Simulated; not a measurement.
# Mg3Ni3Gd3, PBE: a self-consistent calculation at fixed positions

Program: an electronic-structure code (development build), plane waves with its own PAW datasets. The cell is a known structure type with other elements put in, then strained and with its atoms displaced. It was generated, and needn't be a real material.

## Input

Lengths are in Å, energies in eV and positions fractional. Keys for the starting density, mixing and convergence are left out.

```yaml
crystal:
  lattice:
    - [3.551191, 6.140829, -0.053536]
    - [-3.549873, 6.140068, 0.093698]
    - [-0.080345, 0.012653, 3.847868]
  atoms:
    - { symbol: Mg, position: [0.753854, 0.255014, 0.508504] }
    - { symbol: Mg, position: [0.248958, 0.996713, 0.491822] }
    - { symbol: Mg, position: [0.998052, 0.757164, 0.487431] }
    - { symbol: Ni, position: [0.00262, 0.996962, 0.006724] }
    - { symbol: Ni, position: [0.341054, 0.344272, 0.509549] }
    - { symbol: Ni, position: [0.658599, 0.663206, 0.505581] }
    - { symbol: Gd, position: [0.422267, 0.585246, 0.018942] }
    - { symbol: Gd, position: [0.586365, 0.993091, 0.009195] }
    - { symbol: Gd, position: [0.004533, 0.407517, 0.011907] }
kpoints:
  mp_grid: { grid: [3, 3, 5], shift: [0.5, 0.0, 0.5] }
magnetization:
  spin_polarized: false
scf:
  occupations: { method: fermi_dirac }
  lower_state_search: "off"
hamiltonian:
  pseudopotentials: { kind: paw }
  xc: pbe
basis:
  ecutwfc: 420
```

## Result

- Free energy: -51268.3850 eV per cell, -5696.4872 eV per atom (its zero depends on the PAW datasets)
- Energy extrapolated to zero smearing: -51267.1352 eV per cell
- Valence electrons: 138
- k-points at the start of the run: 23
- Spin: not polarised

Electrons near each atom are the smooth valence density's integral over a sphere (radii in Å: Mg 1.40, Ni 1.38, Gd 1.40). The spheres may overlap, only waves up to 11 Å⁻¹ are summed, and the values aren't ionic charges.

| Atom | Electrons |
|---|---|
| Mg 1 | 9.26 |
| Mg 2 | 9.24 |
| Mg 3 | 9.22 |
| Ni 4 | 17.67 |
| Ni 5 | 17.62 |
| Ni 6 | 17.68 |
| Gd 7 | 16.00 |
| Gd 8 | 15.95 |
| Gd 9 | 15.94 |

Long-wave Fourier components of the smooth valence density, as its integral over the cell times exp(-iG·r), in electrons:

| h k l | d, Å | Re | Im |
|---|---|---|---|
| 1 0 0 | 6.146 | -3.58 | 0.10 |
| 0 1 0 | 6.143 | -2.94 | 1.01 |
| 1 1 0 | 6.140 | 1.10 | -1.60 |
| 0 0 1 | 3.845 | -1.01 | -3.01 |
| 1 -1 0 | 3.548 | 23.1 | 8.54 |
| 2 1 0 | 3.546 | 21.7 | -7.21 |
| 1 2 0 | 3.545 | 20.1 | 6.99 |
| 0 1 1 | 3.319 | 15.8 | -0.75 |
| 1 0 -1 | 3.309 | 14.6 | 0.94 |
| 1 1 1 | 3.269 | 9.61 | -1.67 |
| 1 1 -1 | 3.249 | 10.2 | 0.02 |
| 1 0 1 | 3.213 | 12.9 | -1.09 |
| 0 1 -1 | 3.203 | 12.6 | 0.35 |
| 2 0 0 | 3.073 | 17.0 | -1.26 |

This state isn't known to be the ground state.
